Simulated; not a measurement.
# B2Pt6Na2, HSE06: a self-consistent calculation at fixed positions

Program: an electronic-structure code (development build), plane waves with its own PAW datasets. The cell is strained, with displaced atoms. It was generated, and needn't be a real material.

## Input

Lengths are in Å, energies in eV and positions fractional. Keys for the starting density, mixing and convergence are left out.

```yaml
crystal:
  lattice:
    - [2.795868, 4.84664, 0.002207]
    - [-2.796278, 4.846877, 0.00087]
    - [0.001327, 0.001763, 5.554196]
  atoms:
    - { symbol: B, position: [0.322156, 0.328878, 0.504985] }
    - { symbol: B, position: [0.663867, 0.657484, 0.501534] }
    - { symbol: Pt, position: [0.512661, 0.484715, 0.239513] }
    - { symbol: Pt, position: [0.51122, 0.988687, 0.255765] }
    - { symbol: Pt, position: [0.014175, 0.496016, 0.252078] }
    - { symbol: Pt, position: [0.013179, 0.48249, 0.752479] }
    - { symbol: Pt, position: [0.49036, 0.99939, 0.750146] }
    - { symbol: Pt, position: [0.498286, 0.500637, 0.728182] }
    - { symbol: Na, position: [0.98083, 0.025735, 0.990964] }
    - { symbol: Na, position: [0.98794, 0.992778, 0.510132] }
kpoints:
  mp_grid: { grid: [2, 2, 2], shift: [0, 0, 0] }
magnetization:
  spin_polarized: false
scf:
  occupations: { method: fermi_dirac }
hamiltonian:
  pseudopotentials: { kind: paw }
  xc: hse06
basis:
  ecutwfc: 420
```

## Result

The hybrid ran on the mesh above. Its free energy and density were then corrected to a 4×4×3 mesh, by adding the change that a PBE run showed between the two meshes.

- Free energy: -78441.0201 eV per cell, -7844.1020 eV per atom (its zero depends on the PAW datasets)
- Valence electrons: 132
- k-points at the start of the run: 8
- Spin: not polarised

Electrons near each atom are the smooth valence density's integral over a sphere (radii in Å: B 1.15, Pt 1.40, Na 1.40). The spheres may overlap, only waves up to 11 Å⁻¹ are summed, and the values aren't ionic charges.

| Atom | Electrons |
|---|---|
| B 1 | 3.55 |
| B 2 | 3.43 |
| Pt 3 | 17.14 |
| Pt 4 | 17.19 |
| Pt 5 | 17.21 |
| Pt 6 | 17.23 |
| Pt 7 | 17.21 |
| Pt 8 | 17.30 |
| Na 9 | 8.41 |
| Na 10 | 8.40 |

Long-wave Fourier components of the smooth valence density, as its integral over the cell times exp(-iG·r), in electrons:

| h k l | d, Å | Re | Im |
|---|---|---|---|
| 0 0 1 | 5.554 | -6.25 | 0.94 |
| 1 1 0 | 4.847 | -16.0 | 0.35 |
| 0 1 0 | 4.844 | -16.0 | -3.23 |
| 1 0 0 | 4.844 | -16.0 | 0.07 |
| 1 1 1 | 3.653 | 3.38 | -0.32 |
| 1 0 1 | 3.652 | 5.71 | 1.32 |
| 0 1 -1 | 3.651 | 1.40 | -2.51 |
| 1 1 -1 | 3.651 | -0.67 | -1.74 |
| 0 1 1 | 3.651 | 2.89 | -0.56 |
| 1 0 -1 | 3.649 | 0.34 | -0.43 |
| 1 2 0 | 2.798 | -5.48 | -1.50 |
| 2 1 0 | 2.798 | -5.36 | 5.27 |
| 1 -1 0 | 2.796 | -5.27 | 4.39 |
| 0 0 2 | 2.777 | -44.6 | -2.93 |

This state isn't known to be the ground state.
